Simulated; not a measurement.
# Sc2Pt6, PBE: a self-consistent calculation at fixed positions

Program: an electronic-structure code (development build), plane waves with its own PAW datasets. The cell is strained, with displaced atoms. It was generated, and needn't be a real material.

## Input

Lengths are in Å, energies in eV and positions fractional. Keys for the starting density, mixing and convergence are left out.

```yaml
crystal:
  lattice:
    - [3.778791, 0.020074, -3.859761]
    - [0.007879, 3.92561, -0.012195]
    - [3.813239, -0.004315, 3.894209]
  atoms:
    - { symbol: Sc, position: [0.016224, 0.046346, 0.038444] }
    - { symbol: Sc, position: [0.515481, 0.021671, 0.514204] }
    - { symbol: Pt, position: [0.281545, 0.526016, 0.725074] }
    - { symbol: Pt, position: [0.771552, 0.529484, 0.279156] }
    - { symbol: Pt, position: [0.993501, 0.003927, 0.502331] }
    - { symbol: Pt, position: [0.493729, 0.006515, 0.976542] }
    - { symbol: Pt, position: [0.233844, 0.543668, 0.247205] }
    - { symbol: Pt, position: [0.742174, 0.500956, 0.758912] }
kpoints:
  mp_grid: { grid: [4, 5, 4], shift: [0.5, 0.5, 0.0] }
magnetization:
  spin_polarized: false
scf:
  occupations: { method: cold, width: 0.1798 }
  lower_state_search: "off"
hamiltonian:
  pseudopotentials: { kind: paw }
  xc: pbe
basis:
  ecutwfc: 420
```

## Result

- Free energy: -79414.9963 eV per cell, -9926.8745 eV per atom (its zero depends on the PAW datasets)
- Energy extrapolated to zero smearing: -79414.9995 eV per cell
- Valence electrons: 130
- k-points at the start of the run: 40
- Spin: not polarised

Electrons near each atom are the smooth valence density's integral over a sphere (radii in Å: Sc 1.40, Pt 1.40). The spheres may overlap, only waves up to 11 Å⁻¹ are summed, and the values aren't ionic charges.

| Atom | Electrons |
|---|---|
| Sc 1 | 10.18 |
| Sc 2 | 10.28 |
| Pt 3 | 17.38 |
| Pt 4 | 17.39 |
| Pt 5 | 17.40 |
| Pt 6 | 17.30 |
| Pt 7 | 17.37 |
| Pt 8 | 17.36 |

Long-wave Fourier components of the smooth valence density, as its integral over the cell times exp(-iG·r), in electrons:

| h k l | d, Å | Re | Im |
|---|---|---|---|
| 0 0 1 | 5.449 | -4.43 | 1.15 |
| 1 0 0 | 5.400 | -0.17 | 0.20 |
| 0 1 0 | 3.925 | -10.5 | 4.09 |
| 1 0 -1 | 3.877 | -10.1 | 8.15 |
| 1 0 1 | 3.796 | -11.7 | -12.9 |
| 0 1 -1 | 3.187 | -0.53 | -2.17 |
| 1 1 0 | 3.186 | 2.57 | -1.13 |
| 0 1 1 | 3.183 | 5.41 | -1.35 |
| 1 -1 0 | 3.164 | -2.72 | 0.05 |
| 1 1 -1 | 2.767 | -9.41 | -5.98 |
| 1 -1 -1 | 2.750 | -8.46 | -1.09 |
| 1 1 1 | 2.734 | -8.12 | -1.70 |
| 0 0 2 | 2.724 | -8.04 | -0.01 |
| 1 -1 1 | 2.723 | -8.39 | 0.48 |

This state isn't known to be the ground state.
